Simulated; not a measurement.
# Ge2Pb2La, a composed functional: a self-consistent calculation at fixed positions

Program: an electronic-structure code (development build), plane waves with its own PAW datasets. The cell is a known structure type with other elements put in, at an estimated volume. It was generated, and needn't be a real material.

## Input

Lengths are in Å, energies in eV and positions fractional. Keys for the starting density, mixing and convergence are left out.

```yaml
crystal:
  lattice:
    - [2.374882, 4.113415, 0.0]
    - [-2.374882, 4.113415, 0.0]
    - [0.0, 0.0, 7.751943]
  atoms:
    - { symbol: Ge, position: [0.3333, 0.3334, 0.27192] }
    - { symbol: Ge, position: [0.6667, 0.6666, 0.72808] }
    - { symbol: Pb, position: [0.3333, 0.3334, 0.6387] }
    - { symbol: Pb, position: [0.6667, 0.6666, 0.3613] }
    - { symbol: La, position: [0.0, 0.0, 0.0] }
kpoints:
  mp_grid: { grid: [5, 5, 3], shift: [0.0, 0.0, 0.5] }
magnetization:
  spin_polarized: false
scf:
  occupations: { method: fermi_dirac, width: 0.0102 }
  lower_state_search: "off"
hamiltonian:
  pseudopotentials: { kind: paw }
  xc: { exchange: r2scan, correlation: pbesol }
basis:
  ecutwfc: 500
```

## Result

- Free energy: -38762.8387 eV per cell, -7752.5677 eV per atom (its zero depends on the PAW datasets)
- Energy extrapolated to zero smearing: -38762.8374 eV per cell
- Valence electrons: 67
- k-points at the start of the run: 24
- Spin: not polarised

Electrons near each atom are the smooth valence density's integral over a sphere (radii in Å: Ge 1.40, Pb 1.40, La 1.40). The spheres may overlap, only waves up to 11 Å⁻¹ are summed, and the values aren't ionic charges.

| Atom | Electrons |
|---|---|
| Ge 1 | 12.93 |
| Ge 2 | 12.93 |
| Pb 3 | 12.09 |
| Pb 4 | 12.09 |
| La 5 | 8.02 |

Long-wave Fourier components of the smooth valence density, as its integral over the cell times exp(-iG·r), in electrons:

| h k l | d, Å | Re | Im |
|---|---|---|---|
| 0 0 1 | 7.752 | -10.6 | 0.00 |
| 0 1 0 | 4.113 | -15.1 | 0.00 |
| 1 0 0 | 4.113 | -15.1 | 0.00 |
| 1 1 0 | 4.113 | -15.1 | 0.00 |
| 0 0 2 | 3.876 | -18.9 | 0.00 |
| 0 1 1 | 3.634 | 5.73 | 0.00 |
| 0 1 -1 | 3.634 | 19.0 | 0.00 |
| 1 1 1 | 3.634 | 19.0 | 0.00 |
| 1 1 -1 | 3.634 | 5.72 | 0.00 |
| 1 0 1 | 3.634 | 5.72 | 0.00 |
| 1 0 -1 | 3.634 | 19.0 | 0.00 |
| 0 1 2 | 2.821 | 6.04 | 0.00 |
| 0 1 -2 | 2.821 | 21.4 | 0.00 |
| 1 1 2 | 2.821 | 21.4 | 0.00 |

This state isn't known to be the ground state.
